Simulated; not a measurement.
# Au3CdB, PBE: a self-consistent calculation at fixed positions

Program: an electronic-structure code (development build), plane waves with its own PAW datasets. The cell is a known structure type with other elements put in, then strained and with its atoms displaced. It was generated, and needn't be a real material.

## Input

Lengths are in Å, energies in eV and positions fractional. Keys for the starting density, mixing and convergence are left out.

```yaml
crystal:
  lattice:
    - [4.366091, -0.034764, -0.008843]
    - [-0.034764, 4.354646, 0.000671]
    - [-0.008843, 0.000671, 4.351826]
  atoms:
    - { symbol: Au, position: [0.980128, 0.49165, 0.43919] }
    - { symbol: Au, position: [0.517505, 0.030327, 0.51487] }
    - { symbol: Au, position: [0.479198, 0.511252, 0.946976] }
    - { symbol: Cd, position: [0.04885, 0.97079, 0.032222] }
    - { symbol: B, position: [0.502166, 0.465294, 0.52432] }
kpoints:
  mp_grid: { grid: [4, 4, 4], shift: [0.5, 0.0, 0.5] }
magnetization:
  spin_polarized: false
scf:
  occupations: { method: fermi_dirac }
  lower_state_search: "off"
hamiltonian:
  pseudopotentials: { kind: paw }
  xc: pbe
basis:
  ecutwfc: 420
```

## Result

- Free energy: -47856.1437 eV per cell, -9571.2287 eV per atom (its zero depends on the PAW datasets)
- Energy extrapolated to zero smearing: -47856.1109 eV per cell
- Valence electrons: 80
- k-points at the start of the run: 32
- Spin: not polarised

Electrons near each atom are the smooth valence density's integral over a sphere (radii in Å: Au 1.40, Cd 1.40, B 1.15). The spheres may overlap, only waves up to 11 Å⁻¹ are summed, and the values aren't ionic charges.

| Atom | Electrons |
|---|---|
| Au 1 | 17.99 |
| Au 2 | 18.10 |
| Au 3 | 18.15 |
| Cd 4 | 18.69 |
| B 5 | 3.73 |

Long-wave Fourier components of the smooth valence density, as its integral over the cell times exp(-iG·r), in electrons:

| h k l | d, Å | Re | Im |
|---|---|---|---|
| 1 0 0 | 4.366 | -1.35 | -3.34 |
| 0 1 0 | 4.354 | -1.17 | -0.04 |
| 0 0 1 | 4.352 | -0.70 | -2.24 |
| 1 -1 0 | 3.108 | 1.25 | -6.31 |
| 1 0 -1 | 3.088 | 3.65 | 4.09 |
| 0 1 1 | 3.078 | 2.89 | 5.12 |
| 0 1 -1 | 3.078 | 2.38 | 7.76 |
| 1 0 1 | 3.076 | 3.89 | -20.6 |
| 1 1 0 | 3.059 | 3.65 | 0.79 |
| 1 -1 -1 | 2.533 | 39.1 | -5.84 |
| 1 -1 1 | 2.525 | 35.1 | 2.14 |
| 1 1 -1 | 2.506 | 39.0 | -6.10 |
| 1 1 1 | 2.499 | 36.1 | 1.36 |
| 2 0 0 | 2.183 | 32.5 | -3.59 |

This state isn't known to be the ground state.
